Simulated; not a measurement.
# Ni4Li2GeP, r2SCAN with spin-orbit coupling: a self-consistent calculation at fixed positions

Program: an electronic-structure code (development build), plane waves with its own PAW datasets. The cell is a crystal's, with a point defect. It was generated, and needn't be a real material.

## Input

Lengths are in Å, energies in eV and positions fractional. Keys for the starting density, mixing and convergence are left out.

```yaml
crystal:
  lattice:
    - [-5.679539, 2.859612, 2.854438]
    - [2.834132, 0.000775, 2.842388]
    - [2.833358, 2.845242, 0.001548]
  atoms:
    - { symbol: Ni, position: [0.119877, 0.400758, 0.345804] }
    - { symbol: Ni, position: [0.609818, 0.853439, 0.906232] }
    - { symbol: Ni, position: [0.386687, 0.13831, 0.11823] }
    - { symbol: Ni, position: [0.894252, 0.678866, 0.629517] }
    - { symbol: Li, position: [0.242081, 0.83658, 0.784174] }
    - { symbol: Li, position: [0.728343, 0.186127, 0.311201] }
    - { symbol: Ge, position: [0.984079, 0.963833, 0.068706] }
    - { symbol: P, position: [0.512853, 0.541846, 0.510621] }
kpoints:
  mp_grid: { grid: [3, 5, 5], shift: [0.0, 0.5, 0.5] }
magnetization:
  noncollinear: true
  spin_orbit: true
scf:
  occupations: { method: fermi_dirac }
hamiltonian:
  pseudopotentials: { kind: paw_fr }
  xc: r2scan
total_charge: 1
basis:
  ecutwfc: 500
```

## Result

- Free energy: -28859.4995 eV per cell, -3607.4374 eV per atom (its zero depends on the PAW datasets)
- Energy extrapolated to zero smearing: -28859.4123 eV per cell
- Valence electrons: 96
- k-points at the start of the run: 38
- Spin: spinor wavefunctions, with every site's spin moment under 0.01 μB

Electrons near each atom are the smooth valence density's integral over a sphere (radii in Å: Ni 1.38, Li 1.40, Ge 1.40, P 1.39). The spheres may overlap, only waves up to 11 Å⁻¹ are summed, and the values aren't ionic charges.

| Atom | Electrons |
|---|---|
| Ni 1 | 17.59 |
| Ni 2 | 17.74 |
| Ni 3 | 17.58 |
| Ni 4 | 17.80 |
| Li 5 | 3.51 |
| Li 6 | 3.37 |
| Ge 7 | 13.35 |
| P 8 | 4.69 |

Long-wave Fourier components of the smooth valence density, as its integral over the cell times exp(-iG·r), in electrons:

| h k l | d, Å | Re | Im |
|---|---|---|---|
| 1 0 0 | 6.582 | 8.28 | 0.16 |
| 0 0 1 | 3.429 | 11.4 | -7.29 |
| 0 1 0 | 3.427 | 9.95 | 7.91 |
| 1 -1 -1 | 3.420 | 2.33 | 0.15 |
| 2 0 0 | 3.291 | 17.3 | 0.64 |
| 0 1 1 | 3.282 | 3.30 | -0.46 |
| 1 -1 0 | 3.281 | 9.56 | -1.46 |
| 1 0 -1 | 3.280 | 2.20 | 2.97 |
| 1 0 1 | 2.849 | -38.6 | -3.23 |
| 1 1 0 | 2.845 | -37.6 | 9.25 |
| 2 -1 -1 | 2.837 | -39.3 | 1.76 |
| 1 1 1 | 2.614 | 4.75 | -2.88 |
| 2 -1 0 | 2.610 | 6.05 | 2.11 |
| 2 0 -1 | 2.607 | 11.2 | 1.60 |

A later search on this cell and these settings reached a lower state, so the state above isn't the ground state.
